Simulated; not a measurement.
# CsP3Zn4, Hartree-Fock: a self-consistent calculation at fixed positions

Program: an electronic-structure code (development build), plane waves with its own PAW datasets. The cell matches entry 4326067 of the Crystallography Open Database, at 1.044 times its volume per atom.

## Input

Lengths are in Å, energies in eV and positions fractional. Keys for the starting density, mixing and convergence are left out.

```yaml
crystal:
  lattice:
    - [4.144886, 0.0, 0.0]
    - [0.0, 4.144886, 0.0]
    - [0.0, 0.0, 10.483307]
  atoms:
    - { symbol: Cs, position: [0.0, 0.0, 0.5] }
    - { symbol: P, position: [0.5, 0.5, 0.27771] }
    - { symbol: P, position: [0.5, 0.5, 0.72229] }
    - { symbol: P, position: [0.0, 0.0, 0.0] }
    - { symbol: Zn, position: [0.0, 0.5, 0.15339] }
    - { symbol: Zn, position: [0.5, 0.0, 0.15339] }
    - { symbol: Zn, position: [0.0, 0.5, 0.84661] }
    - { symbol: Zn, position: [0.5, 0.0, 0.84661] }
kpoints:
  mp_grid: { grid: [3, 3, 1], shift: [0, 0, 0] }
magnetization:
  spin_polarized: false
scf:
  occupations: { method: gaussian, width: 0.0435 }
hamiltonian:
  pseudopotentials: { kind: paw }
  xc: hf
basis:
  ecutwfc: 420
```

## Result

The hybrid ran on the mesh above. Its free energy and density were then corrected to a 4×4×2 mesh, by adding the change that a PBE run showed between the two meshes.

- Free energy: -20958.5589 eV per cell, -2619.8199 eV per atom (its zero depends on the PAW datasets)
- Valence electrons: 72
- k-points at the start of the run: 3
- Spin: not polarised

Electrons near each atom are the smooth valence density's integral over a sphere (radii in Å: Cs 1.40, P 1.39, Zn 1.40). The spheres may overlap, only waves up to 11 Å⁻¹ are summed, and the values aren't ionic charges.

| Atom | Electrons |
|---|---|
| Cs 1 | 6.70 |
| P 2 | 4.65 |
| P 3 | 4.65 |
| P 4 | 4.79 |
| Zn 5 | 11.21 |
| Zn 6 | 11.21 |
| Zn 7 | 11.21 |
| Zn 8 | 11.21 |

Long-wave Fourier components of the smooth valence density, as its integral over the cell times exp(-iG·r), in electrons:

| h k l | d, Å | Re | Im |
|---|---|---|---|
| 0 0 1 | 10.483 | 21.3 | 0.00 |
| 0 0 2 | 5.242 | -12.0 | 0.00 |
| 0 1 0 | 4.145 | 1.54 | 0.00 |
| 1 0 0 | 4.145 | 1.54 | 0.00 |
| 0 1 1 | 3.854 | -0.62 | 0.00 |
| 0 1 -1 | 3.854 | -0.62 | 0.00 |
| 1 0 1 | 3.854 | -0.62 | 0.00 |
| 1 0 -1 | 3.854 | -0.62 | 0.00 |
| 0 0 3 | 3.494 | -34.2 | 0.00 |
| 0 1 2 | 3.251 | 9.77 | 0.00 |
| 0 1 -2 | 3.251 | 9.77 | 0.00 |
| 1 0 2 | 3.251 | 9.77 | 0.00 |
| 1 0 -2 | 3.251 | 9.77 | 0.00 |
| 1 1 0 | 2.931 | -25.3 | 0.00 |

This state isn't known to be the ground state.
